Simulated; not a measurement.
# Cs2SbAgCl6, r2SCAN: a self-consistent calculation at fixed positions

Program: an electronic-structure code (development build), plane waves with its own PAW datasets. The cell matches entry 1546185 of the Crystallography Open Database, at 1.020 times its volume per atom.

## Input

Lengths are in Å, energies in eV and positions fractional. Keys for the starting density, mixing and convergence are left out.

```yaml
crystal:
  lattice:
    - [0.0, 5.36822, 5.36822]
    - [5.36822, 0.0, 5.36822]
    - [5.36822, 5.36822, 0.0]
  atoms:
    - { symbol: Cs, position: [0.25, 0.25, 0.25], spin: 0.1 }
    - { symbol: Cs, position: [0.75, 0.75, 0.75], spin: 0.1 }
    - { symbol: Sb, position: [0.0, 0.0, 0.0], spin: 0.1 }
    - { symbol: Ag, position: [0.5, 0.5, 0.5], spin: 0.1 }
    - { symbol: Cl, position: [0.75373, 0.24627, 0.24627], spin: 0.1 }
    - { symbol: Cl, position: [0.24627, 0.75373, 0.24627], spin: 0.1 }
    - { symbol: Cl, position: [0.24627, 0.75373, 0.75373], spin: 0.1 }
    - { symbol: Cl, position: [0.75373, 0.24627, 0.75373], spin: 0.1 }
    - { symbol: Cl, position: [0.24627, 0.24627, 0.75373], spin: 0.1 }
    - { symbol: Cl, position: [0.75373, 0.75373, 0.24627], spin: 0.1 }
kpoints:
  mp_grid: { grid: [3, 3, 3], shift: [0.0, 0.0, 0.0] }
magnetization:
  spin_polarized: true
scf:
  occupations: { method: fermi_dirac, width: 0.0853 }
hamiltonian:
  pseudopotentials: { kind: paw }
  xc: r2scan
basis:
  ecutwfc: 500
total_charge: -1.0
```

## Result

- Free energy: -31984.4985 eV per cell, -3198.4499 eV per atom (its zero depends on the PAW datasets)
- Energy extrapolated to zero smearing: -31984.4684 eV per cell
- Valence electrons: 95
- k-points at the start of the run: 4
- Spin: collinear, with every site's spin moment under 0.01 μB

Electrons near each atom are the smooth valence density's integral over a sphere (radii in Å: Cs 1.40, Sb 1.40, Ag 1.40, Cl 1.28). The spheres may overlap, only waves up to 11 Å⁻¹ are summed, and the values aren't ionic charges.

| Atom | Electrons |
|---|---|
| Cs 1 | 6.68 |
| Cs 2 | 6.68 |
| Sb 3 | 12.99 |
| Ag 4 | 17.98 |
| Cl 5 | 6.25 |
| Cl 6 | 6.25 |
| Cl 7 | 6.25 |
| Cl 8 | 6.25 |
| Cl 9 | 6.25 |
| Cl 10 | 6.25 |

Long-wave Fourier components of the smooth valence density, as its integral over the cell times exp(-iG·r), in electrons:

| h k l | d, Å | Re | Im |
|---|---|---|---|
| 0 0 1 | 6.199 | -3.46 | 0.00 |
| 0 1 0 | 6.199 | -3.46 | 0.00 |
| 1 0 0 | 6.199 | -3.46 | 0.00 |
| 1 1 1 | 6.199 | -3.46 | 0.00 |
| 0 1 1 | 5.368 | 28.2 | 0.00 |
| 1 0 1 | 5.368 | 28.2 | 0.00 |
| 1 1 0 | 5.368 | 28.2 | 0.00 |
| 0 1 -1 | 3.796 | 24.4 | 0.00 |
| 1 0 -1 | 3.796 | 24.4 | 0.00 |
| 1 1 2 | 3.796 | 24.4 | 0.00 |
| 1 2 1 | 3.796 | 24.4 | 0.00 |
| 1 -1 0 | 3.796 | 24.4 | 0.00 |
| 2 1 1 | 3.796 | 24.4 | 0.00 |
| 0 1 2 | 3.237 | -4.20 | 0.00 |

This state isn't known to be the ground state.
